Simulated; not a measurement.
# Ba2Cr2F12, LDA: a self-consistent calculation at fixed positions

Program: an electronic-structure code (development build), plane waves with its own PAW datasets. The cell is a known structure type with other elements put in, at an estimated volume. It was generated, and needn't be a real material.

## Input

Lengths are in Å, energies in eV and positions fractional. Keys for the starting density, mixing and convergence are left out.

```yaml
crystal:
  lattice:
    - [3.83773614, 5.67441356, 0.0]
    - [3.83773614, -5.67441356, 0.0]
    - [0.0, 0.0, -5.50703414]
  atoms:
    - { symbol: Ba, position: [0.25, 0.75, 0.5584] }
    - { symbol: Ba, position: [0.75, 0.25, 0.4416] }
    - { symbol: Cr, position: [0.25, 0.25, 0.0] }
    - { symbol: Cr, position: [0.75, 0.75, 0.0] }
    - { symbol: F, position: [0.43, 0.57, 0.847] }
    - { symbol: F, position: [0.07, 0.93, 0.847] }
    - { symbol: F, position: [0.57, 0.43, 0.153] }
    - { symbol: F, position: [0.93, 0.07, 0.153] }
    - { symbol: F, position: [0.677, 0.927, 0.753] }
    - { symbol: F, position: [0.823, 0.573, 0.753] }
    - { symbol: F, position: [0.927, 0.677, 0.247] }
    - { symbol: F, position: [0.573, 0.823, 0.247] }
    - { symbol: F, position: [0.323, 0.073, 0.247] }
    - { symbol: F, position: [0.177, 0.427, 0.247] }
    - { symbol: F, position: [0.073, 0.323, 0.753] }
    - { symbol: F, position: [0.427, 0.177, 0.753] }
kpoints:
  mp_grid: { grid: [3, 3, 3], shift: [0.5, 0.5, 0.0] }
magnetization:
  spin_polarized: false
scf:
  occupations: { method: gaussian, width: 0.0398 }
  lower_state_search: "off"
hamiltonian:
  pseudopotentials: { kind: paw }
  xc: lda
basis:
  ecutwfc: 420
```

## Result

- Free energy: -27738.2237 eV per cell, -1733.6390 eV per atom (its zero depends on the PAW datasets)
- Energy extrapolated to zero smearing: -27738.2033 eV per cell
- Valence electrons: 132
- k-points at the start of the run: 8
- Spin: not polarised

Electrons near each atom are the smooth valence density's integral over a sphere (radii in Å: Ba 1.40, Cr 1.40, F 0.96). The spheres may overlap, only waves up to 11 Å⁻¹ are summed, and the values aren't ionic charges.

| Atom | Electrons |
|---|---|
| Ba 1 | 7.32 |
| Ba 2 | 7.32 |
| Cr 3 | 13.22 |
| Cr 4 | 13.22 |
| F 5 | 6.61 |
| F 6 | 6.61 |
| F 7 | 6.61 |
| F 8 | 6.61 |
| F 9 | 6.62 |
| F 10 | 6.62 |
| F 11 | 6.62 |
| F 12 | 6.62 |
| F 13 | 6.62 |
| F 14 | 6.62 |
| F 15 | 6.62 |
| F 16 | 6.62 |

Long-wave Fourier components of the smooth valence density, as its integral over the cell times exp(-iG·r), in electrons:

| h k l | d, Å | Re | Im |
|---|---|---|---|
| 1 -1 0 | 5.674 | 26.7 | 0.00 |
| 0 0 1 | 5.507 | 26.9 | 0.00 |
| 0 1 1 | 4.163 | -1.23 | 0.00 |
| 0 1 -1 | 4.163 | 1.23 | 0.00 |
| 1 0 1 | 4.163 | 1.23 | 0.00 |
| 1 0 -1 | 4.163 | -1.23 | 0.00 |
| 1 -1 1 | 3.952 | 39.2 | 0.00 |
| 1 -1 -1 | 3.952 | 39.2 | 0.00 |
| 1 1 0 | 3.838 | -25.1 | 0.00 |
| 0 2 0 | 3.179 | -12.1 | 0.00 |
| 2 0 0 | 3.179 | -12.1 | 0.00 |
| 1 1 1 | 3.149 | -13.6 | 0.00 |
| 1 1 -1 | 3.149 | -13.6 | 0.00 |
| 1 -2 1 | 2.889 | 4.88 | 0.00 |

This state isn't known to be the ground state.
